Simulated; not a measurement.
# Bi2CaC2O8, r2SCAN: a self-consistent calculation at fixed positions

Program: an electronic-structure code (development build), plane waves with its own PAW datasets. The cell is strained, with displaced atoms. It was generated, and needn't be a real material.

## Input

Lengths are in Å, energies in eV and positions fractional. Keys for the starting density, mixing and convergence are left out.

```yaml
crystal:
  lattice:
    - [0.019813, 3.711679, -0.004006]
    - [3.695645, 0.019806, -0.014495]
    - [1.899464, 1.877274, -10.772404]
  atoms:
    - { symbol: Bi, position: [0.6878, 0.688879, 0.621879] }
    - { symbol: Bi, position: [0.307769, 0.309245, 0.381991] }
    - { symbol: Ca, position: [0.497356, 0.504395, 0.99977] }
    - { symbol: C, position: [0.909103, 0.916564, 0.175266] }
    - { symbol: C, position: [0.083126, 0.094099, 0.82292] }
    - { symbol: O, position: [0.247231, 0.763682, 0.485423] }
    - { symbol: O, position: [0.74216, 0.248229, 0.509934] }
    - { symbol: O, position: [0.64138, 0.932042, 0.123426] }
    - { symbol: O, position: [0.229742, 0.941175, 0.12142] }
    - { symbol: O, position: [0.352703, 0.061827, 0.874964] }
    - { symbol: O, position: [0.772262, 0.059768, 0.874627] }
    - { symbol: O, position: [0.858614, 0.839528, 0.301636] }
    - { symbol: O, position: [0.138753, 0.149156, 0.69911] }
kpoints:
  mp_grid: { grid: [5, 5, 2], shift: [0.5, 0.0, 0.0] }
magnetization:
  spin_polarized: false
scf:
  occupations: { method: fermi_dirac, width: 0.0718 }
  lower_state_search: "off"
hamiltonian:
  pseudopotentials: { kind: paw }
  xc: r2scan
total_charge: 1
basis:
  ecutwfc: 500
```

## Result

- Free energy: -31696.3170 eV per cell, -2438.1782 eV per atom (its zero depends on the PAW datasets)
- Energy extrapolated to zero smearing: -31696.2878 eV per cell
- Valence electrons: 95
- k-points at the start of the run: 26
- Spin: not polarised

Electrons near each atom are the smooth valence density's integral over a sphere (radii in Å: Bi 1.40, Ca 1.40, C 1.06, O 0.95). The spheres may overlap, only waves up to 11 Å⁻¹ are summed, and the values aren't ionic charges.

| Atom | Electrons |
|---|---|
| Bi 1 | 12.60 |
| Bi 2 | 12.69 |
| Ca 3 | 8.49 |
| C 4 | 6.18 |
| C 5 | 6.44 |
| O 6 | 5.75 |
| O 7 | 5.74 |
| O 8 | 6.19 |
| O 9 | 6.18 |
| O 10 | 6.17 |
| O 11 | 6.24 |
| O 12 | 5.86 |
| O 13 | 5.90 |

Long-wave Fourier components of the smooth valence density, as its integral over the cell times exp(-iG·r), in electrons:

| h k l | d, Å | Re | Im |
|---|---|---|---|
| 0 0 1 | 10.763 | -6.60 | 0.26 |
| 0 0 2 | 5.381 | 8.06 | 0.36 |
| 1 0 1 | 3.659 | -9.35 | -0.02 |
| 1 0 0 | 3.656 | -7.84 | -0.19 |
| 0 1 1 | 3.647 | 15.6 | 0.63 |
| 0 1 0 | 3.637 | 15.3 | 0.31 |
| 0 0 3 | 3.588 | -1.23 | -1.27 |
| 1 0 2 | 3.299 | -0.73 | -0.22 |
| 0 1 2 | 3.296 | 6.72 | -0.17 |
| 1 0 -1 | 3.294 | -0.70 | -0.02 |
| 0 1 -1 | 3.275 | 6.28 | 0.12 |
| 0 1 3 | 2.815 | -27.2 | 0.40 |
| 1 0 3 | 2.814 | -22.3 | -0.04 |
| 1 0 -2 | 2.808 | -22.8 | -0.96 |

This state isn't known to be the ground state.
